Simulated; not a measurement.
# Sb2PrNi2, PBE: a self-consistent calculation at fixed positions

Program: an electronic-structure code (development build), plane waves with its own PAW datasets. The cell is strained, with displaced atoms. It was generated, and needn't be a real material.

## Input

Lengths are in Å, energies in eV and positions fractional. Keys for the starting density, mixing and convergence are left out.

```yaml
crystal:
  lattice:
    - [-0.01613, 4.503739, -0.020449]
    - [4.429807, -0.01613, -0.101947]
    - [2.322443, 2.266993, -5.024365]
  atoms:
    - { symbol: Sb, position: [0.411847, 0.335561, 0.23353], spin: 0.6 }
    - { symbol: Sb, position: [0.621992, 0.594378, 0.779992], spin: 0.6 }
    - { symbol: Pr, position: [0.061997, 0.029192, 0.994971], spin: 0.11 }
    - { symbol: Ni, position: [0.743341, 0.292599, 0.488414], spin: 4.0 }
    - { symbol: Ni, position: [0.239052, 0.716879, 0.532701], spin: 4.0 }
kpoints:
  mp_grid: { grid: [5, 5, 4], shift: [0.0, 0.0, 0.0] }
magnetization:
  spin_polarized: true
scf:
  occupations: { method: fermi_dirac }
  lower_state_search: "off"
hamiltonian:
  pseudopotentials: { kind: paw }
  xc: pbe
basis:
  ecutwfc: 420
```

## Result

- Free energy: -31582.9610 eV per cell, -6316.5922 eV per atom (its zero depends on the PAW datasets)
- Valence electrons: 79
- Spin: collinear
- Total spin moment of the cell: about -2.2 μB

Electrons near each atom are the smooth valence density's integral over a sphere (radii in Å: Sb 1.40, Pr 1.40, Ni 1.38). The spheres may overlap, only waves up to 11 Å⁻¹ are summed, and the values aren't ionic charges. The spin moments are the program's own, from other spheres that don't overlap.

| Atom | Electrons | Spin moment, μB |
|---|---|---|
| Sb 1 | 13.63 | 0.01 |
| Sb 2 | 13.67 | 0.01 |
| Pr 3 | 10.48 | -2.12 |
| Ni 4 | 17.62 | 0.05 |
| Ni 5 | 17.65 | 0.04 |

Long-wave Fourier components of the smooth valence density, as the integral over the cell of the density times exp(-iG·r), in electrons:

| h k l | d, Å | Re | Im |
|---|---|---|---|
| 0 0 1 | 4.959 | -19.2 | 2.27 |
| 1 0 1 | 4.115 | -4.34 | -0.53 |
| 0 1 1 | 4.114 | -6.81 | -4.73 |
| 1 0 0 | 4.086 | -9.46 | -1.21 |
| 0 1 0 | 3.974 | -14.1 | -4.48 |
| 1 -1 0 | 3.169 | -3.93 | -9.50 |
| 1 1 1 | 3.145 | -4.28 | -0.68 |
| 0 1 2 | 2.710 | 13.0 | 0.21 |
| 1 1 2 | 2.705 | 33.0 | -5.03 |
| 1 -1 -1 | 2.703 | 34.7 | 1.45 |
| 1 0 2 | 2.677 | 6.86 | -2.77 |
| 1 0 -1 | 2.653 | 8.14 | -2.88 |
| 1 -1 1 | 2.639 | 28.2 | -0.29 |
| 1 1 0 | 2.610 | 29.8 | -1.62 |

This state isn't known to be the ground state. An open f shell has many self-consistent states, and a run often ends in a higher one.
